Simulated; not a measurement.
# Na2Sc2Se4, r2SCAN: a self-consistent calculation at fixed positions

Program: an electronic-structure code (development build), plane waves with its own PAW datasets. The cell is a slab in vacuum. It was generated, and needn't be a real material.

## Input

Lengths are in Å, energies in eV and positions fractional. Keys for the starting density, mixing and convergence are left out.

```yaml
crystal:
  lattice:
    - [6.563535, 0.0, 0.0]
    - [-2.110184, -6.725211, 0.0]
    - [0.0, 0.0, 19.10909805]
  atoms:
    - { symbol: Na, position: [0.250991, 0.988893, 0.44680419] }
    - { symbol: Na, position: [0.742119, 0.9864, 0.5551857] }
    - { symbol: Sc, position: [0.72406, 0.503766, 0.4448143] }
    - { symbol: Sc, position: [0.244413, 0.505102, 0.55440512] }
    - { symbol: Se, position: [0.491467, 0.736678, 0.46091276] }
    - { symbol: Se, position: [0.995775, 0.732616, 0.54763779] }
    - { symbol: Se, position: [0.997752, 0.286785, 0.44570163] }
    - { symbol: Se, position: [0.515785, 0.265655, 0.54788204] }
kpoints:
  mp_grid: { grid: [3, 3, 1], shift: [0.5, 0.5, 0.0] }
magnetization:
  spin_polarized: false
scf:
  occupations: { method: cold, width: 0.2192 }
  lower_state_search: "off"
hamiltonian:
  pseudopotentials: { kind: paw }
  xc: r2scan
efield:
  axis: 3
  dipole_correction: true
  amplitude: 0.026
basis:
  ecutwfc: 500
```

## Result

- Free energy: -29180.1834 eV per cell, -3647.5229 eV per atom (its zero depends on the PAW datasets)
- Energy extrapolated to zero smearing: -29180.1834 eV per cell
- Valence electrons: 104
- k-points at the start of the run: 5
- Spin: not polarised

Electrons near each atom are the smooth valence density's integral over a sphere (radii in Å: Na 1.40, Sc 1.40, Se 1.40). The spheres may overlap, only waves up to 11 Å⁻¹ are summed, and the values aren't ionic charges.

| Atom | Electrons |
|---|---|
| Na 1 | 8.27 |
| Na 2 | 8.30 |
| Sc 3 | 9.39 |
| Sc 4 | 9.36 |
| Se 5 | 15.17 |
| Se 6 | 15.10 |
| Se 7 | 15.03 |
| Se 8 | 15.05 |

Long-wave Fourier components of the smooth valence density, as its integral over the cell times exp(-iG·r), in electrons:

| h k l | d, Å | Re | Im |
|---|---|---|---|
| 0 0 1 | 19.109 | -97.7 | 0.27 |
| 0 0 2 | 9.555 | 80.3 | -0.51 |
| 0 1 0 | 6.725 | -10.1 | 2.07 |
| 0 0 3 | 6.370 | -55.3 | 0.69 |
| 0 1 1 | 6.344 | 8.05 | -1.69 |
| 0 1 -1 | 6.344 | 10.7 | -3.03 |
| 1 0 0 | 6.263 | -1.47 | 1.14 |
| 1 0 1 | 5.951 | 1.66 | -1.92 |
| 1 0 -1 | 5.951 | 1.90 | -0.12 |
| 0 1 2 | 5.500 | -5.25 | 1.93 |
| 0 1 -2 | 5.500 | -9.61 | 4.30 |
| 1 -1 0 | 5.473 | -3.55 | -0.27 |
| 1 -1 1 | 5.261 | 9.24 | 0.54 |
| 1 -1 -1 | 5.261 | -2.63 | -0.06 |

This state isn't known to be the ground state.
